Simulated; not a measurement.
# Li2Be2B2O6, r2SCAN: a self-consistent calculation at fixed positions

Program: an electronic-structure code (development build), plane waves with its own PAW datasets. The cell is strained, with displaced atoms. It was generated, and needn't be a real material.

## Input

Lengths are in Å, energies in eV and positions fractional. Keys for the starting density, mixing and convergence are left out.

```yaml
crystal:
  lattice:
    - [4.723395, 0.052974, -0.004944]
    - [2.365132, 4.167786, 0.019592]
    - [1.870003, 1.557087, 5.519906]
  atoms:
    - { symbol: Li, position: [0.752176, 0.11774, 0.158031] }
    - { symbol: Li, position: [0.259484, 0.873775, 0.836531] }
    - { symbol: Be, position: [0.351472, 0.740682, 0.339822] }
    - { symbol: Be, position: [0.627363, 0.299753, 0.656593] }
    - { symbol: B, position: [0.077445, 0.405223, 0.272276] }
    - { symbol: B, position: [0.93707, 0.594876, 0.734115] }
    - { symbol: O, position: [0.124164, 0.703128, 0.205043] }
    - { symbol: O, position: [0.866001, 0.306562, 0.804822] }
    - { symbol: O, position: [0.325547, 0.095232, 0.26298] }
    - { symbol: O, position: [0.659635, 0.890181, 0.739854] }
    - { symbol: O, position: [0.247866, 0.588858, 0.656044] }
    - { symbol: O, position: [0.74807, 0.427802, 0.327514] }
kpoints:
  mp_grid: { grid: [5, 5, 3], shift: [0.0, 0.5, 0.5] }
magnetization:
  spin_polarized: false
scf:
  occupations: { method: cold, width: 0.0701 }
  lower_state_search: "off"
hamiltonian:
  pseudopotentials: { kind: paw }
  xc: r2scan
basis:
  ecutwfc: 500
```

## Result

- Free energy: -4337.5032 eV per cell, -361.4586 eV per atom (its zero depends on the PAW datasets)
- Energy extrapolated to zero smearing: -4337.5032 eV per cell
- Valence electrons: 52
- k-points at the start of the run: 38
- Spin: not polarised

Electrons near each atom are the smooth valence density's integral over a sphere (radii in Å: Li 1.40, Be 1.31, B 1.15, O 0.95). The spheres may overlap, only waves up to 11 Å⁻¹ are summed, and the values aren't ionic charges.

| Atom | Electrons |
|---|---|
| Li 1 | 3.63 |
| Li 2 | 3.66 |
| Be 3 | 4.25 |
| Be 4 | 3.57 |
| B 5 | 4.87 |
| B 6 | 5.00 |
| O 7 | 5.93 |
| O 8 | 5.90 |
| O 9 | 6.00 |
| O 10 | 5.94 |
| O 11 | 6.00 |
| O 12 | 5.92 |

Long-wave Fourier components of the smooth valence density, as its integral over the cell times exp(-iG·r), in electrons:

| h k l | d, Å | Re | Im |
|---|---|---|---|
| 0 0 1 | 5.514 | -2.36 | -0.38 |
| 1 0 0 | 4.036 | 3.70 | -0.17 |
| 0 1 0 | 3.984 | -3.83 | 1.11 |
| 1 1 1 | 3.938 | -0.80 | -0.64 |
| 1 1 0 | 3.780 | 1.52 | -1.08 |
| 0 1 1 | 3.752 | 0.94 | -0.91 |
| 1 0 1 | 3.518 | -3.02 | 0.25 |
| 1 0 -1 | 3.046 | 7.14 | 1.49 |
| 0 1 -1 | 2.877 | 7.89 | -0.39 |
| 1 1 2 | 2.831 | 18.0 | 0.74 |
| 0 0 2 | 2.757 | -23.4 | 0.18 |
| 1 1 -1 | 2.661 | 1.71 | -0.18 |
| 0 1 2 | 2.627 | 5.73 | -0.63 |
| 1 0 2 | 2.455 | -7.41 | -0.26 |

This state isn't known to be the ground state.
